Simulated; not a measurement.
# S8GeMo6, a composed functional: a self-consistent calculation at fixed positions

Program: an electronic-structure code (development build), plane waves with its own PAW datasets. The cell is a known structure type with other elements put in, at an estimated volume. It was generated, and needn't be a real material.

## Input

Lengths are in Å, energies in eV and positions fractional. Keys for the starting density, mixing and convergence are left out.

```yaml
crystal:
  lattice:
    - [6.437979, 0.0, 0.0]
    - [0.033714, 6.437891, 0.0]
    - [0.033714, 0.033536, 6.437802]
  atoms:
    - { symbol: S, position: [0.37939, 0.12593, 0.74358] }
    - { symbol: S, position: [0.74358, 0.37939, 0.12593] }
    - { symbol: S, position: [0.12593, 0.74358, 0.37939] }
    - { symbol: S, position: [0.62061, 0.87407, 0.25642] }
    - { symbol: S, position: [0.25642, 0.62061, 0.87407] }
    - { symbol: S, position: [0.87407, 0.25642, 0.62061] }
    - { symbol: S, position: [0.24117, 0.24117, 0.24117] }
    - { symbol: S, position: [0.75883, 0.75883, 0.75883] }
    - { symbol: Ge, position: [0.0, 0.0, 0.0] }
    - { symbol: Mo, position: [0.22509, 0.41632, 0.56109] }
    - { symbol: Mo, position: [0.56109, 0.22509, 0.41632] }
    - { symbol: Mo, position: [0.41632, 0.56109, 0.22509] }
    - { symbol: Mo, position: [0.77491, 0.58368, 0.43891] }
    - { symbol: Mo, position: [0.43891, 0.77491, 0.58368] }
    - { symbol: Mo, position: [0.58368, 0.43891, 0.77491] }
kpoints:
  mp_grid: { grid: [3, 3, 3], shift: [0.5, 0.5, 0.5] }
magnetization:
  spin_polarized: false
scf:
  occupations: { method: cold, width: 0.2146 }
  lower_state_search: "off"
hamiltonian:
  pseudopotentials: { kind: paw }
  xc: { exchange: b88, correlation: none }
basis:
  ecutwfc: 420
```

## Result

- Free energy: -40844.0058 eV per cell, -2722.9337 eV per atom (its zero depends on the PAW datasets)
- Energy extrapolated to zero smearing: -40844.0121 eV per cell
- Valence electrons: 146
- k-points at the start of the run: 6
- Spin: not polarised

Electrons near each atom are the smooth valence density's integral over a sphere (radii in Å: S 1.32, Ge 1.40, Mo 1.40). The spheres may overlap, only waves up to 11 Å⁻¹ are summed, and the values aren't ionic charges.

| Atom | Electrons |
|---|---|
| S 1 | 5.60 |
| S 2 | 5.60 |
| S 3 | 5.60 |
| S 4 | 5.60 |
| S 5 | 5.60 |
| S 6 | 5.60 |
| S 7 | 5.66 |
| S 8 | 5.66 |
| Ge 9 | 12.34 |
| Mo 10 | 13.10 |
| Mo 11 | 13.10 |
| Mo 12 | 13.10 |
| Mo 13 | 13.10 |
| Mo 14 | 13.10 |
| Mo 15 | 13.10 |

Long-wave Fourier components of the smooth valence density, as its integral over the cell times exp(-iG·r), in electrons:

| h k l | d, Å | Re | Im |
|---|---|---|---|
| 0 0 1 | 6.438 | -27.2 | 0.00 |
| 0 1 0 | 6.438 | -27.2 | 0.00 |
| 1 0 0 | 6.438 | -27.2 | 0.00 |
| 0 1 1 | 4.564 | 18.9 | 0.00 |
| 1 0 1 | 4.564 | 18.9 | 0.00 |
| 1 1 0 | 4.564 | 18.9 | 0.00 |
| 0 1 -1 | 4.540 | 17.9 | 0.00 |
| 1 0 -1 | 4.540 | 17.9 | 0.00 |
| 1 -1 0 | 4.540 | 17.9 | 0.00 |
| 1 1 1 | 3.736 | 25.7 | 0.00 |
| 1 -1 1 | 3.710 | 15.0 | 0.00 |
| 1 -1 -1 | 3.710 | 15.0 | 0.00 |
| 1 1 -1 | 3.710 | 15.0 | 0.00 |
| 0 0 2 | 3.219 | 2.85 | 0.00 |

This state isn't known to be the ground state.
